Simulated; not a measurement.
# I4Te4Cu4, a composed functional: a self-consistent calculation at fixed positions

Program: an electronic-structure code (development build), plane waves with its own PAW datasets. The cell is a known structure type with other elements put in, at an estimated volume. It was generated, and needn't be a real material.

## Input

Lengths are in Å, energies in eV and positions fractional. Keys for the starting density, mixing and convergence are left out.

```yaml
crystal:
  lattice:
    - [7.690306, 0.0, 0.0]
    - [0.0, 7.361782, 0.0]
    - [-3.638154, 0.0, 7.131044]
  atoms:
    - { symbol: I, position: [0.34, 0.3867, 0.6053] }
    - { symbol: I, position: [0.66, 0.8867, 0.8947] }
    - { symbol: I, position: [0.66, 0.6133, 0.3947] }
    - { symbol: I, position: [0.34, 0.1133, 0.1053] }
    - { symbol: Te, position: [0.8127, 0.3585, 0.0662] }
    - { symbol: Te, position: [0.1873, 0.8585, 0.4338] }
    - { symbol: Te, position: [0.1873, 0.6415, 0.9338] }
    - { symbol: Te, position: [0.8127, 0.1415, 0.5662] }
    - { symbol: Cu, position: [0.0378, 0.1956, 0.3896] }
    - { symbol: Cu, position: [0.9622, 0.6956, 0.1104] }
    - { symbol: Cu, position: [0.9622, 0.8044, 0.6104] }
    - { symbol: Cu, position: [0.0378, 0.3044, 0.8896] }
kpoints:
  mp_grid: { grid: [3, 3, 3], shift: [0.5, 0.5, 0.5] }
magnetization:
  spin_polarized: false
scf:
  occupations: { method: fermi_dirac }
  lower_state_search: "off"
hamiltonian:
  pseudopotentials: { kind: paw }
  xc: { exchange: { rpw86: 0.22, b88: 0.78 }, correlation: pbe }
basis:
  ecutwfc: 420
```

## Result

- Free energy: -84749.2104 eV per cell, -7062.4342 eV per atom (its zero depends on the PAW datasets)
- Energy extrapolated to zero smearing: -84748.9671 eV per cell
- Valence electrons: 208
- k-points at the start of the run: 10
- Spin: not polarised

Electrons near each atom are the smooth valence density's integral over a sphere (radii in Å: I 1.40, Te 1.40, Cu 1.40). The spheres may overlap, only waves up to 11 Å⁻¹ are summed, and the values aren't ionic charges.

| Atom | Electrons |
|---|---|
| I 1 | 15.01 |
| I 2 | 15.01 |
| I 3 | 15.01 |
| I 4 | 15.01 |
| Te 5 | 13.96 |
| Te 6 | 13.96 |
| Te 7 | 13.96 |
| Te 8 | 13.96 |
| Cu 9 | 18.34 |
| Cu 10 | 18.34 |
| Cu 11 | 18.34 |
| Cu 12 | 18.34 |

Long-wave Fourier components of the smooth valence density, as the integral over the cell of the density times exp(-iG·r), in electrons:

| h k l | d, Å | Re | Im |
|---|---|---|---|
| 1 0 0 | 6.850 | 58.7 | 0.00 |
| 0 1 1 | 5.122 | -14.1 | 0.00 |
| 0 1 -1 | 5.122 | -14.1 | 0.00 |
| 1 1 0 | 5.015 | -8.83 | 0.00 |
| 1 -1 0 | 5.015 | 8.83 | 0.00 |
| 1 1 -1 | 4.949 | -8.91 | 0.00 |
| 1 -1 -1 | 4.949 | -8.91 | 0.00 |
| 1 0 -2 | 3.992 | 11.0 | 0.00 |
| 0 2 0 | 3.681 | -50.8 | 0.00 |
| 1 1 1 | 3.580 | -71.2 | 0.00 |
| 1 -1 1 | 3.580 | -71.2 | 0.00 |
| 0 0 2 | 3.566 | 51.3 | 0.00 |
| 1 1 -2 | 3.509 | -50.0 | 0.00 |
| 1 -1 -2 | 3.509 | 50.0 | 0.00 |

This state isn't known to be the ground state.
